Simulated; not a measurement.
# Sm3Pd3Hg3, r2SCAN: a self-consistent calculation at fixed positions

Program: an electronic-structure code (development build), plane waves with its own PAW datasets. The cell matches entry 1527555 of the Crystallography Open Database, at 1.015 times its volume per atom.

## Input

Lengths are in Å, energies in eV and positions fractional. Keys for the starting density, mixing and convergence are left out.

```yaml
crystal:
  lattice:
    - [7.71097003, 0.0, 0.0]
    - [-3.85548501, 6.67789299, 0.0]
    - [0.0, 0.0, 3.85498254]
  atoms:
    - { symbol: Sm, position: [0.6, 0.0, 0.5], spin: 5.0 }
    - { symbol: Sm, position: [0.4, 0.4, 0.5], spin: 5.0 }
    - { symbol: Sm, position: [0.0, 0.6, 0.5], spin: 5.0 }
    - { symbol: Pd, position: [0.0, 0.0, 0.5], spin: 1.0 }
    - { symbol: Pd, position: [0.3333, 0.6667, 0.0], spin: 1.0 }
    - { symbol: Pd, position: [0.6667, 0.3333, 0.0], spin: 1.0 }
    - { symbol: Hg, position: [0.26, 0.0, 0.0] }
    - { symbol: Hg, position: [0.74, 0.74, 0.0] }
    - { symbol: Hg, position: [0.0, 0.26, 0.0] }
kpoints:
  mp_grid: { grid: [3, 3, 5], shift: [0.0, 0.0, 0.5] }
magnetization:
  spin_polarized: true
scf:
  occupations: { method: fermi_dirac }
hamiltonian:
  pseudopotentials: { kind: paw }
  xc: r2scan
basis:
  ecutwfc: 500
```

## Result

- Free energy: -87221.8351 eV per cell, -9691.3150 eV per atom (its zero depends on the PAW datasets)
- Energy extrapolated to zero smearing: -87221.6759 eV per cell
- Valence electrons: 162
- k-points at the start of the run: 23 (the crystal's symmetry wasn't imposed)
- Spin: collinear
- Total spin moment of the cell: about 17.7 μB

Electrons near each atom are the smooth valence density's integral over a sphere (radii in Å: Sm 1.40, Pd 1.40, Hg 1.40). The spheres may overlap, only waves up to 11 Å⁻¹ are summed, and the values aren't ionic charges. The spin moments are the program's own, from other spheres that don't overlap.

| Atom | Electrons | Spin moment, μB |
|---|---|---|
| Sm 1 | 13.74 | 5.61 |
| Sm 2 | 13.74 | 5.61 |
| Sm 3 | 13.74 | 5.61 |
| Pd 4 | 17.41 | -0.01 |
| Pd 5 | 17.38 | -0.04 |
| Pd 6 | 17.38 | -0.04 |
| Hg 7 | 18.73 | 0.01 |
| Hg 8 | 18.73 | 0.01 |
| Hg 9 | 18.73 | 0.01 |

Long-wave Fourier components of the smooth valence density, as its integral over the cell times exp(-iG·r), in electrons:

| h k l | d, Å | Re | Im |
|---|---|---|---|
| 1 0 0 | 6.678 | 7.26 | 0.00 |
| 1 -1 0 | 6.678 | 7.24 | 0.00 |
| 0 1 0 | 6.678 | 7.26 | 0.00 |
| 2 -1 0 | 3.856 | 10.7 | 8.90 |
| 1 1 0 | 3.856 | 10.7 | -8.90 |
| 1 -2 0 | 3.856 | 10.7 | -8.90 |
| 0 0 1 | 3.855 | 26.4 | 0.00 |
| 2 0 0 | 3.339 | 2.13 | 0.00 |
| 2 -2 0 | 3.339 | 2.16 | 0.00 |
| 0 2 0 | 3.339 | 2.13 | 0.00 |
| 1 0 1 | 3.339 | -7.56 | 0.00 |
| 1 0 -1 | 3.339 | -7.56 | 0.00 |
| 1 -1 1 | 3.339 | -7.57 | 0.00 |
| 1 -1 -1 | 3.339 | -7.57 | 0.00 |

This state isn't known to be the ground state. An open f shell has many self-consistent states, and a run often ends in a higher one.
